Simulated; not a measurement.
# Fe2K2S4, r2SCAN: a self-consistent calculation at fixed positions

Program: an electronic-structure code (development build), plane waves with its own PAW datasets. The cell matches entry 1008340 of the Crystallography Open Database, at 1.002 times its volume per atom.

## Input

Lengths are in Å, energies in eV and positions fractional. Keys for the starting density, mixing and convergence are left out.

```yaml
crystal:
  lattice:
    - [3.5160585, 5.60378078, 0.0]
    - [3.5160585, -5.60378078, 0.0]
    - [2.13244846, 0.0, -4.95148889]
  atoms:
    - { symbol: Fe, position: [0.999, 0.001, 0.75] }
    - { symbol: Fe, position: [0.001, 0.999, 0.25] }
    - { symbol: K, position: [0.35, 0.65, 0.75] }
    - { symbol: K, position: [0.65, 0.35, 0.25] }
    - { symbol: S, position: [0.313, 0.083, 0.878] }
    - { symbol: S, position: [0.917, 0.687, 0.622] }
    - { symbol: S, position: [0.687, 0.917, 0.122] }
    - { symbol: S, position: [0.083, 0.313, 0.378] }
kpoints:
  mp_grid: { grid: [3, 3, 4], shift: [0.5, 0.5, 0.0] }
magnetization:
  spin_polarized: false
scf:
  occupations: { method: methfessel_paxton, width: 0.1584 }
  lower_state_search: "off"
hamiltonian:
  pseudopotentials: { kind: paw }
  xc: r2scan
basis:
  ecutwfc: 500
```

## Result

- Free energy: -15684.7888 eV per cell, -1960.5986 eV per atom (its zero depends on the PAW datasets)
- Energy extrapolated to zero smearing: -15684.7902 eV per cell
- Valence electrons: 74
- k-points at the start of the run: 14
- Spin: not polarised

Electrons near each atom are the smooth valence density's integral over a sphere (radii in Å: Fe 1.40, K 1.40, S 1.32). The spheres may overlap, only waves up to 11 Å⁻¹ are summed, and the values aren't ionic charges.

| Atom | Electrons |
|---|---|
| Fe 1 | 15.92 |
| Fe 2 | 15.92 |
| K 3 | 7.83 |
| K 4 | 7.83 |
| S 5 | 5.32 |
| S 6 | 5.32 |
| S 7 | 5.32 |
| S 8 | 5.32 |

Long-wave Fourier components of the smooth valence density, as its integral over the cell times exp(-iG·r), in electrons:

| h k l | d, Å | Re | Im |
|---|---|---|---|
| 1 -1 0 | 5.604 | 26.5 | 0.00 |
| 0 1 0 | 5.596 | 24.6 | 0.00 |
| 1 0 0 | 5.596 | 24.6 | 0.00 |
| 0 1 1 | 4.565 | -5.42 | 0.00 |
| 1 0 1 | 4.565 | 5.42 | 0.00 |
| 1 -1 1 | 3.711 | -1.84 | 0.00 |
| 1 -1 -1 | 3.711 | 1.84 | 0.00 |
| 1 -2 0 | 3.234 | 31.6 | 0.00 |
| 2 -1 0 | 3.234 | 31.6 | 0.00 |
| 1 1 0 | 3.229 | 25.2 | 0.00 |
| 0 1 -1 | 3.203 | 15.5 | 0.00 |
| 1 0 -1 | 3.203 | -15.5 | 0.00 |
| 1 -2 -1 | 2.992 | 1.23 | 0.00 |
| 2 -1 1 | 2.992 | -1.23 | 0.00 |

This state isn't known to be the ground state.
